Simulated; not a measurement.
# PtCl, PBE: a self-consistent calculation at fixed positions

Program: an electronic-structure code (development build), plane waves with its own PAW datasets. The cell is a known structure type with other elements put in, at an estimated volume. It was generated, and needn't be a real material.

## Input

Lengths are in Å, energies in eV and positions fractional. Keys for the starting density, mixing and convergence are left out.

```yaml
crystal:
  lattice:
    - [0.0, 3.016147, 3.016147]
    - [3.016147, 0.0, 3.016147]
    - [3.016147, 3.016147, 0.0]
  atoms:
    - { symbol: Pt, position: [0.0, 0.0, 0.0] }
    - { symbol: Cl, position: [0.5, 0.5, 0.5] }
kpoints:
  mp_grid: { grid: [5, 5, 5], shift: [0.0, 0.0, 0.0] }
magnetization:
  spin_polarized: false
scf:
  occupations: { method: fermi_dirac }
  lower_state_search: "off"
hamiltonian:
  pseudopotentials: { kind: paw }
  xc: pbe
basis:
  ecutwfc: 420
```

## Result

- Free energy: -13600.1575 eV per cell, -6800.0788 eV per atom (its zero depends on the PAW datasets)
- Energy extrapolated to zero smearing: -13600.1142 eV per cell
- Valence electrons: 25
- k-points at the start of the run: 10
- Spin: not polarised

Electrons near each atom are the smooth valence density's integral over a sphere (radii in Å: Pt 1.40, Cl 1.28). The spheres may overlap, only waves up to 11 Å⁻¹ are summed, and the values aren't ionic charges.

| Atom | Electrons |
|---|---|
| Pt 1 | 16.42 |
| Cl 2 | 5.98 |

Long-wave Fourier components of the smooth valence density, as its integral over the cell times exp(-iG·r), in electrons:

| h k l | d, Å | Re | Im |
|---|---|---|---|
| 0 0 1 | 3.483 | 8.11 | 0.00 |
| 0 1 0 | 3.483 | 8.11 | 0.00 |
| 1 0 0 | 3.483 | 8.11 | 0.00 |
| 1 1 1 | 3.483 | 8.11 | 0.00 |
| 0 1 1 | 3.016 | 14.3 | 0.00 |
| 1 0 1 | 3.016 | 14.3 | 0.00 |
| 1 1 0 | 3.016 | 14.3 | 0.00 |
| 0 1 -1 | 2.133 | 8.90 | 0.00 |
| 1 0 -1 | 2.133 | 8.90 | 0.00 |
| 1 1 2 | 2.133 | 8.90 | 0.00 |
| 1 2 1 | 2.133 | 8.90 | 0.00 |
| 1 -1 0 | 2.133 | 8.90 | 0.00 |
| 2 1 1 | 2.133 | 8.90 | 0.00 |
| 0 1 2 | 1.819 | 4.51 | 0.00 |

This state isn't known to be the ground state.
